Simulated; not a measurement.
# Mo6NaSe8, r2SCAN: a self-consistent calculation at fixed positions

Program: an electronic-structure code (development build), plane waves with its own PAW datasets. The cell is strained, with displaced atoms. It was generated, and needn't be a real material.

## Input

Lengths are in Å, energies in eV and positions fractional. Keys for the starting density, mixing and convergence are left out.

```yaml
crystal:
  lattice:
    - [4.934683, 2.992062, 3.897356]
    - [-4.815818, 2.82614, 3.869084]
    - [-0.08426, -5.899437, 3.940697]
  atoms:
    - { symbol: Mo, position: [0.418653, 0.528134, 0.209675] }
    - { symbol: Mo, position: [0.213768, 0.409329, 0.565602] }
    - { symbol: Mo, position: [0.562327, 0.23004, 0.3981] }
    - { symbol: Mo, position: [0.59147, 0.438212, 0.753807] }
    - { symbol: Mo, position: [0.735449, 0.613719, 0.43817] }
    - { symbol: Mo, position: [0.431792, 0.779992, 0.575588] }
    - { symbol: Na, position: [0.993496, 0.997989, 0.021672] }
    - { symbol: Se, position: [0.77409, 0.390985, 0.09829] }
    - { symbol: Se, position: [0.10262, 0.756702, 0.349632] }
    - { symbol: Se, position: [0.352165, 0.12023, 0.727474] }
    - { symbol: Se, position: [0.255544, 0.62133, 0.890959] }
    - { symbol: Se, position: [0.862222, 0.239993, 0.620669] }
    - { symbol: Se, position: [0.629417, 0.885484, 0.237062] }
    - { symbol: Se, position: [0.230762, 0.227702, 0.249327] }
    - { symbol: Se, position: [0.774691, 0.771357, 0.763264] }
kpoints:
  mp_grid: { grid: [3, 3, 3], shift: [0.5, 0.0, 0.0] }
magnetization:
  spin_polarized: false
scf:
  occupations: { method: fermi_dirac }
  lower_state_search: "off"
hamiltonian:
  pseudopotentials: { kind: paw }
  xc: r2scan
basis:
  ecutwfc: 500
```

## Result

- Free energy: -75126.2262 eV per cell, -5008.4151 eV per atom (its zero depends on the PAW datasets)
- Energy extrapolated to zero smearing: -75126.0730 eV per cell
- Valence electrons: 221
- k-points at the start of the run: 14
- Spin: not polarised

Electrons near each atom are the smooth valence density's integral over a sphere (radii in Å: Mo 1.40, Na 1.40, Se 1.40). The spheres may overlap, only waves up to 11 Å⁻¹ are summed, and the values aren't ionic charges.

| Atom | Electrons |
|---|---|
| Mo 1 | 12.59 |
| Mo 2 | 12.52 |
| Mo 3 | 12.64 |
| Mo 4 | 12.58 |
| Mo 5 | 12.68 |
| Mo 6 | 12.49 |
| Na 7 | 8.27 |
| Se 8 | 14.98 |
| Se 9 | 14.98 |
| Se 10 | 15.16 |
| Se 11 | 15.06 |
| Se 12 | 15.14 |
| Se 13 | 15.15 |
| Se 14 | 15.28 |
| Se 15 | 15.14 |

Long-wave Fourier components of the smooth valence density, as its integral over the cell times exp(-iG·r), in electrons:

| h k l | d, Å | Re | Im |
|---|---|---|---|
| 0 0 1 | 7.083 | -27.6 | -3.36 |
| 1 0 0 | 6.953 | -25.7 | 1.92 |
| 0 1 0 | 6.792 | -25.6 | -0.57 |
| 1 0 -1 | 5.104 | 11.8 | 1.28 |
| 0 1 -1 | 4.955 | 0.09 | 5.39 |
| 1 -1 0 | 4.873 | 13.9 | -0.88 |
| 0 1 1 | 4.850 | 0.69 | 1.99 |
| 1 1 0 | 4.844 | 3.12 | 0.14 |
| 1 0 1 | 4.831 | 7.94 | -0.12 |
| 1 1 -1 | 4.102 | 10.0 | 0.20 |
| 1 -1 -1 | 4.059 | 7.09 | 4.31 |
| 1 -1 1 | 3.972 | 4.49 | -0.21 |
| 1 1 1 | 3.902 | 23.3 | 2.87 |
| 0 0 2 | 3.541 | -33.6 | -8.38 |

This state isn't known to be the ground state.
